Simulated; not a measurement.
# Pd2K4Cl12Au, r2SCAN: a self-consistent calculation at fixed positions

Program: an electronic-structure code (development build), plane waves with its own PAW datasets. The cell is a crystal's, with a point defect. It was generated, and needn't be a real material.

## Input

Lengths are in Å, energies in eV and positions fractional. Keys for the starting density, mixing and convergence are left out.

```yaml
crystal:
  lattice:
    - [-4.964054, 0.062571, 4.798441]
    - [4.871229, -0.086807, 4.705615]
    - [-0.149378, 9.883683, -0.024236]
  atoms:
    - { symbol: Pd, position: [0.005591, 0.995135, 5.2e-05], spin: 1.0 }
    - { symbol: Pd, position: [0.503011, 0.495716, 0.502819], spin: 1.0 }
    - { symbol: K, position: [0.996227, 0.498782, 0.248059] }
    - { symbol: K, position: [0.499727, 0.998379, 0.747791] }
    - { symbol: K, position: [0.002268, 0.501974, 0.749514] }
    - { symbol: K, position: [0.498363, 0.994341, 0.247431] }
    - { symbol: Cl, position: [0.270306, 0.731445, 0.501823] }
    - { symbol: Cl, position: [0.766647, 0.226204, 0.001877] }
    - { symbol: Cl, position: [0.004085, 0.005332, 0.231192] }
    - { symbol: Cl, position: [0.489848, 0.498154, 0.728553] }
    - { symbol: Cl, position: [0.230743, 0.767037, 0.000135] }
    - { symbol: Cl, position: [0.725969, 0.267219, 0.499291] }
    - { symbol: Cl, position: [0.003519, 0.00327, 0.769053] }
    - { symbol: Cl, position: [0.498182, 0.500222, 0.269319] }
    - { symbol: Cl, position: [0.228531, 0.22632, 0.998504] }
    - { symbol: Cl, position: [0.727306, 0.730387, 0.503188] }
    - { symbol: Cl, position: [0.271228, 0.276477, 0.495528] }
    - { symbol: Cl, position: [0.77568, 0.774215, 0.999906] }
    - { symbol: Au, position: [0.992522, 0.963828, 0.470789] }
kpoints:
  mp_grid: { grid: [3, 3, 2], shift: [0.0, 0.5, 0.0] }
magnetization:
  spin_polarized: true
scf:
  occupations: { method: fermi_dirac }
hamiltonian:
  pseudopotentials: { kind: paw }
  xc: r2scan
basis:
  ecutwfc: 500
```

## Result

- Free energy: -46329.5955 eV per cell, -2438.3998 eV per atom (its zero depends on the PAW datasets)
- Energy extrapolated to zero smearing: -46329.5557 eV per cell
- Valence electrons: 175
- k-points at the start of the run: 10
- Spin: collinear, with every site's spin moment under 0.01 μB

Electrons near each atom are the smooth valence density's integral over a sphere (radii in Å: Pd 1.40, K 1.40, Cl 1.28, Au 1.40). The spheres may overlap, only waves up to 11 Å⁻¹ are summed, and the values aren't ionic charges.

| Atom | Electrons |
|---|---|
| Pd 1 | 17.99 |
| Pd 2 | 18.02 |
| K 3 | 7.79 |
| K 4 | 7.79 |
| K 5 | 7.79 |
| K 6 | 7.79 |
| Cl 7 | 6.31 |
| Cl 8 | 6.24 |
| Cl 9 | 6.37 |
| Cl 10 | 6.29 |
| Cl 11 | 6.29 |
| Cl 12 | 6.32 |
| Cl 13 | 6.27 |
| Cl 14 | 6.25 |
| Cl 15 | 6.36 |
| Cl 16 | 6.44 |
| Cl 17 | 6.39 |
| Cl 18 | 6.37 |
| Au 19 | 17.78 |

Long-wave Fourier components of the smooth valence density, as its integral over the cell times exp(-iG·r), in electrons:

| h k l | d, Å | Re | Im |
|---|---|---|---|
| 0 0 1 | 9.880 | -17.6 | -3.00 |
| 1 0 0 | 6.899 | 16.8 | -0.29 |
| 0 1 0 | 6.767 | 16.8 | 3.90 |
| 1 0 1 | 5.703 | 24.8 | -4.70 |
| 0 1 -1 | 5.649 | 24.1 | 0.37 |
| 1 0 -1 | 5.611 | 23.6 | 1.66 |
| 0 1 1 | 5.520 | 24.6 | -5.79 |
| 0 0 2 | 4.940 | 39.3 | 4.30 |
| 1 -1 0 | 4.915 | 39.9 | -3.72 |
| 1 1 0 | 4.751 | 39.3 | 4.51 |
| 1 -1 1 | 4.455 | -15.4 | -0.29 |
| 1 -1 -1 | 4.348 | -13.9 | 4.49 |
| 1 1 -1 | 4.291 | -14.0 | -1.71 |
| 1 1 1 | 4.273 | -14.3 | -6.50 |

This state isn't known to be the ground state.
